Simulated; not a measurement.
# Ru2LuSi2, PBE: a self-consistent calculation at fixed positions

Program: an electronic-structure code (development build), plane waves with its own PAW datasets. The cell is a known structure type with other elements put in, at an estimated volume. It was generated, and needn't be a real material.

## Input

Lengths are in Å, energies in eV and positions fractional. Keys for the starting density, mixing and convergence are left out.

```yaml
crystal:
  lattice:
    - [0.0, 4.077304, 0.0]
    - [4.077304, 0.0, 0.0]
    - [2.038652, 2.038652, -4.699181]
  atoms:
    - { symbol: Ru, position: [0.75, 0.25, 0.5] }
    - { symbol: Ru, position: [0.25, 0.75, 0.5] }
    - { symbol: Lu, position: [0.0, 0.0, 0.0] }
    - { symbol: Si, position: [0.375, 0.375, 0.25] }
    - { symbol: Si, position: [0.625, 0.625, 0.75] }
kpoints:
  mp_grid: { grid: [5, 5, 4], shift: [0.5, 0.5, 0.0] }
magnetization:
  spin_polarized: false
scf:
  occupations: { method: fermi_dirac }
  lower_state_search: "off"
hamiltonian:
  pseudopotentials: { kind: paw }
  xc: pbe
basis:
  ecutwfc: 420
```

## Result

- Free energy: -27765.6465 eV per cell, -5553.1293 eV per atom (its zero depends on the PAW datasets)
- Energy extrapolated to zero smearing: -27765.6066 eV per cell
- Valence electrons: 65
- k-points at the start of the run: 33
- Spin: not polarised

Electrons near each atom are the smooth valence density's integral over a sphere (radii in Å: Ru 1.40, Lu 1.40, Si 1.40). The spheres may overlap, only waves up to 11 Å⁻¹ are summed, and the values aren't ionic charges.

| Atom | Electrons |
|---|---|
| Ru 1 | 15.59 |
| Ru 2 | 15.59 |
| Lu 3 | 22.86 |
| Si 4 | 4.18 |
| Si 5 | 4.18 |

Long-wave Fourier components of the smooth valence density, as its integral over the cell times exp(-iG·r), in electrons:

| h k l | d, Å | Re | Im |
|---|---|---|---|
| 0 0 1 | 4.699 | -4.96 | 0.00 |
| 0 1 0 | 3.740 | 16.7 | 0.00 |
| 0 1 1 | 3.740 | 16.7 | 0.00 |
| 1 0 0 | 3.740 | 16.7 | 0.00 |
| 1 0 1 | 3.740 | 16.7 | 0.00 |
| 1 1 1 | 2.883 | 0.05 | 0.00 |
| 1 -1 0 | 2.883 | 0.05 | 0.00 |
| 0 1 2 | 2.484 | 15.9 | 0.00 |
| 0 1 -1 | 2.484 | 15.9 | 0.00 |
| 1 0 2 | 2.484 | 15.9 | 0.00 |
| 1 0 -1 | 2.484 | 15.9 | 0.00 |
| 1 1 0 | 2.457 | 30.6 | 0.00 |
| 1 1 2 | 2.457 | 30.6 | 0.00 |
| 1 -1 1 | 2.457 | 30.6 | 0.00 |

This state isn't known to be the ground state.
